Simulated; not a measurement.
# ScHg2O8K3, r2SCAN: a self-consistent calculation at fixed positions

Program: an electronic-structure code (development build), plane waves with its own PAW datasets. The cell is a known structure type with other elements put in, at an estimated volume, with no exact symmetry. It was generated, and needn't be a real material.

## Input

Lengths are in Å, energies in eV and positions fractional. Keys for the starting density, mixing and convergence are left out.

```yaml
crystal:
  lattice:
    - [6.06542996, 0.1063782, 0.21461224]
    - [-2.9405887, 4.97873246, -0.0435862]
    - [0.27831287, 0.09541632, 7.91544319]
  atoms:
    - { symbol: Sc, position: [0.006572, 0.001754, 0.506327] }
    - { symbol: Hg, position: [0.670424, 0.336442, 0.754673] }
    - { symbol: Hg, position: [0.332737, 0.671366, 0.25845] }
    - { symbol: O, position: [0.658177, 0.325566, 0.974269] }
    - { symbol: O, position: [0.336059, 0.662795, 0.034889] }
    - { symbol: O, position: [0.354307, 0.175615, 0.664369] }
    - { symbol: O, position: [0.83184, 0.178355, 0.658897] }
    - { symbol: O, position: [0.8271, 0.652601, 0.655471] }
    - { symbol: O, position: [0.171251, 0.333335, 0.336771] }
    - { symbol: O, position: [0.167389, 0.813684, 0.324599] }
    - { symbol: O, position: [0.655806, 0.827552, 0.332214] }
    - { symbol: K, position: [0.664703, 0.328649, 0.307781] }
    - { symbol: K, position: [0.327842, 0.668923, 0.688331] }
    - { symbol: K, position: [0.012632, 0.010336, 0.005469] }
kpoints:
  mp_grid: { grid: [4, 4, 3], shift: [0.0, 0.5, 0.5] }
magnetization:
  spin_polarized: true
scf:
  occupations: { method: fermi_dirac }
hamiltonian:
  pseudopotentials: { kind: paw }
  xc: r2scan
total_charge: -1
basis:
  ecutwfc: 500
```

## Result

- Free energy: -38947.4499 eV per cell, -2781.9607 eV per atom (its zero depends on the PAW datasets)
- Energy extrapolated to zero smearing: -38947.3690 eV per cell
- Valence electrons: 127
- k-points at the start of the run: 24
- Spin: collinear
- Total spin moment of the cell: about 0.2 μB

Electrons near each atom are the smooth valence density's integral over a sphere (radii in Å: Sc 1.40, Hg 1.40, O 0.95, K 1.40). The spheres may overlap, only waves up to 11 Å⁻¹ are summed, and the values aren't ionic charges. The spin moments are the program's own, from other spheres that don't overlap.

| Atom | Electrons | Spin moment, μB |
|---|---|---|
| Sc 1 | 9.66 | 0.00 |
| Hg 2 | 20.63 | -0.42 |
| Hg 3 | 20.88 | 0.41 |
| O 4 | 5.76 | -0.49 |
| O 5 | 5.72 | 0.51 |
| O 6 | 5.73 | -0.24 |
| O 7 | 5.84 | -0.29 |
| O 8 | 5.86 | -0.28 |
| O 9 | 5.81 | 0.29 |
| O 10 | 6.02 | 0.30 |
| O 11 | 5.72 | 0.31 |
| K 12 | 7.86 | -0.01 |
| K 13 | 7.85 | 0.01 |
| K 14 | 7.79 | 0.00 |

Long-wave Fourier components of the smooth valence density, as its integral over the cell times exp(-iG·r), in electrons:

| h k l | d, Å | Re | Im |
|---|---|---|---|
| 0 0 1 | 7.899 | -14.7 | -0.77 |
| 1 0 0 | 5.266 | -9.19 | -0.76 |
| 1 -1 0 | 5.108 | -10.2 | -0.77 |
| 0 1 0 | 5.029 | -9.16 | -0.68 |
| 1 0 1 | 4.537 | -33.7 | 0.69 |
| 1 -1 1 | 4.385 | 20.6 | -0.82 |
| 0 1 1 | 4.287 | 21.1 | -1.99 |
| 1 0 -1 | 4.242 | 19.5 | 0.10 |
| 1 -1 -1 | 4.199 | -32.2 | -1.16 |
| 0 1 -1 | 4.199 | -32.4 | -0.63 |
| 0 0 2 | 3.950 | -29.8 | -0.30 |
| 1 0 2 | 3.276 | 21.4 | -1.87 |
| 1 -1 2 | 3.199 | 24.2 | -0.82 |
| 0 1 2 | 3.141 | 23.0 | -2.69 |

This state isn't known to be the ground state.
